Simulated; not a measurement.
# SnI3Au, r2SCAN: a self-consistent calculation at fixed positions

Program: an electronic-structure code (development build), plane waves with its own PAW datasets. The cell is a known structure type with other elements put in, at an estimated volume. It was generated, and needn't be a real material.

## Input

Lengths are in Å, energies in eV and positions fractional. Keys for the starting density, mixing and convergence are left out.

```yaml
crystal:
  lattice:
    - [6.383344, 0.0, 0.0]
    - [0.0, 6.383344, 0.0]
    - [0.0, 0.0, 6.383344]
  atoms:
    - { symbol: Sn, position: [0.5, 0.5, 0.5] }
    - { symbol: I, position: [0.0, 0.5, 0.5] }
    - { symbol: I, position: [0.5, 0.0, 0.5] }
    - { symbol: I, position: [0.5, 0.5, 0.0] }
    - { symbol: Au, position: [0.0, 0.0, 0.0] }
kpoints:
  mp_grid: { grid: [3, 3, 3], shift: [0.0, 0.0, 0.0] }
magnetization:
  spin_polarized: false
scf:
  occupations: { method: fermi_dirac }
  lower_state_search: "off"
hamiltonian:
  pseudopotentials: { kind: paw }
  xc: r2scan
basis:
  ecutwfc: 500
```

## Result

- Free energy: -41784.3868 eV per cell, -8356.8774 eV per atom (its zero depends on the PAW datasets)
- Energy extrapolated to zero smearing: -41784.3395 eV per cell
- Valence electrons: 84
- k-points at the start of the run: 4
- Spin: not polarised

Electrons near each atom are the smooth valence density's integral over a sphere (radii in Å: Sn 1.40, I 1.40, Au 1.40). The spheres may overlap, only waves up to 11 Å⁻¹ are summed, and the values aren't ionic charges.

| Atom | Electrons |
|---|---|
| Sn 1 | 11.89 |
| I 2 | 15.02 |
| I 3 | 15.02 |
| I 4 | 15.02 |
| Au 5 | 17.43 |

Long-wave Fourier components of the smooth valence density, as its integral over the cell times exp(-iG·r), in electrons:

| h k l | d, Å | Re | Im |
|---|---|---|---|
| 0 0 1 | 6.383 | -9.99 | 0.00 |
| 0 1 0 | 6.383 | -9.99 | 0.00 |
| 1 0 0 | 6.383 | -9.99 | 0.00 |
| 0 1 1 | 4.514 | 12.2 | 0.00 |
| 0 1 -1 | 4.514 | 12.2 | 0.00 |
| 1 0 1 | 4.514 | 12.2 | 0.00 |
| 1 0 -1 | 4.514 | 12.2 | 0.00 |
| 1 1 0 | 4.514 | 12.2 | 0.00 |
| 1 -1 0 | 4.514 | 12.2 | 0.00 |
| 1 1 1 | 3.685 | 39.6 | 0.00 |
| 1 1 -1 | 3.685 | 39.6 | 0.00 |
| 1 -1 1 | 3.685 | 39.6 | 0.00 |
| 1 -1 -1 | 3.685 | 39.6 | 0.00 |
| 0 0 2 | 3.192 | 52.7 | 0.00 |

This state isn't known to be the ground state.
